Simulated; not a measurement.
# Lu4Bi2Ge, a composed functional: a self-consistent calculation at fixed positions

Program: an electronic-structure code (development build), plane waves with its own PAW datasets. The cell is a known structure type with other elements put in, at an estimated volume. It was generated, and needn't be a real material.

## Input

Lengths are in Å, energies in eV and positions fractional. Keys for the starting density, mixing and convergence are left out.

```yaml
crystal:
  lattice:
    - [4.095614, 0.0, 0.0]
    - [-2.047807, 3.546907, 0.0]
    - [-2.047807, 1.182302, 12.503748]
  atoms:
    - { symbol: Lu, position: [0.289, 0.711, 0.867] }
    - { symbol: Lu, position: [0.711, 0.289, 0.133] }
    - { symbol: Bi, position: [0.425, 0.575, 0.275] }
    - { symbol: Bi, position: [0.575, 0.425, 0.725] }
    - { symbol: Ge, position: [0.0, 0.0, 0.0] }
    - { symbol: Lu, position: [0.136, 0.864, 0.408] }
    - { symbol: Lu, position: [0.864, 0.136, 0.592] }
kpoints:
  mp_grid: { grid: [5, 5, 2], shift: [0.5, 0.5, 0.0] }
magnetization:
  spin_polarized: false
scf:
  occupations: { method: fermi_dirac }
  lower_state_search: "off"
hamiltonian:
  pseudopotentials: { kind: paw }
  xc:
    exchange: { pbe: { weight: 1.0, kappa: 1.155, mu: 0.1652 } }
    correlation: { pbe: { weight: 1.0, beta: 0.0334 } }
basis:
  ecutwfc: 420
```

## Result

- Free energy: -87702.6595 eV per cell, -12528.9514 eV per atom (its zero depends on the PAW datasets)
- Energy extrapolated to zero smearing: -87702.5526 eV per cell
- Valence electrons: 144
- k-points at the start of the run: 18
- Spin: not polarised

Electrons near each atom are the smooth valence density's integral over a sphere (radii in Å: Lu 1.40, Bi 1.40, Ge 1.40). The spheres may overlap, only waves up to 11 Å⁻¹ are summed, and the values aren't ionic charges.

| Atom | Electrons |
|---|---|
| Lu 1 | 22.89 |
| Lu 2 | 22.89 |
| Bi 3 | 13.24 |
| Bi 4 | 13.24 |
| Ge 5 | 13.04 |
| Lu 6 | 22.96 |
| Lu 7 | 22.96 |

Long-wave Fourier components of the smooth valence density, as its integral over the cell times exp(-iG·r), in electrons:

| h k l | d, Å | Re | Im |
|---|---|---|---|
| 0 0 1 | 12.504 | 1.07 | 0.00 |
| 0 0 2 | 6.252 | 2.11 | 0.00 |
| 0 0 3 | 4.168 | -4.74 | 0.00 |
| 0 1 0 | 3.531 | 9.49 | 0.00 |
| 1 0 0 | 3.531 | 9.49 | 0.00 |
| 1 -1 -1 | 3.531 | 9.49 | 0.00 |
| 0 1 1 | 3.485 | -16.5 | 0.00 |
| 1 0 -1 | 3.485 | -16.5 | 0.00 |
| 1 -1 0 | 3.485 | -16.5 | 0.00 |
| 0 1 -1 | 3.317 | -9.83 | 0.00 |
| 1 0 1 | 3.317 | -9.83 | 0.00 |
| 1 -1 -2 | 3.317 | -9.82 | 0.00 |
| 0 1 2 | 3.207 | -26.5 | 0.00 |
| 1 0 -2 | 3.207 | -26.5 | 0.00 |

This state isn't known to be the ground state.
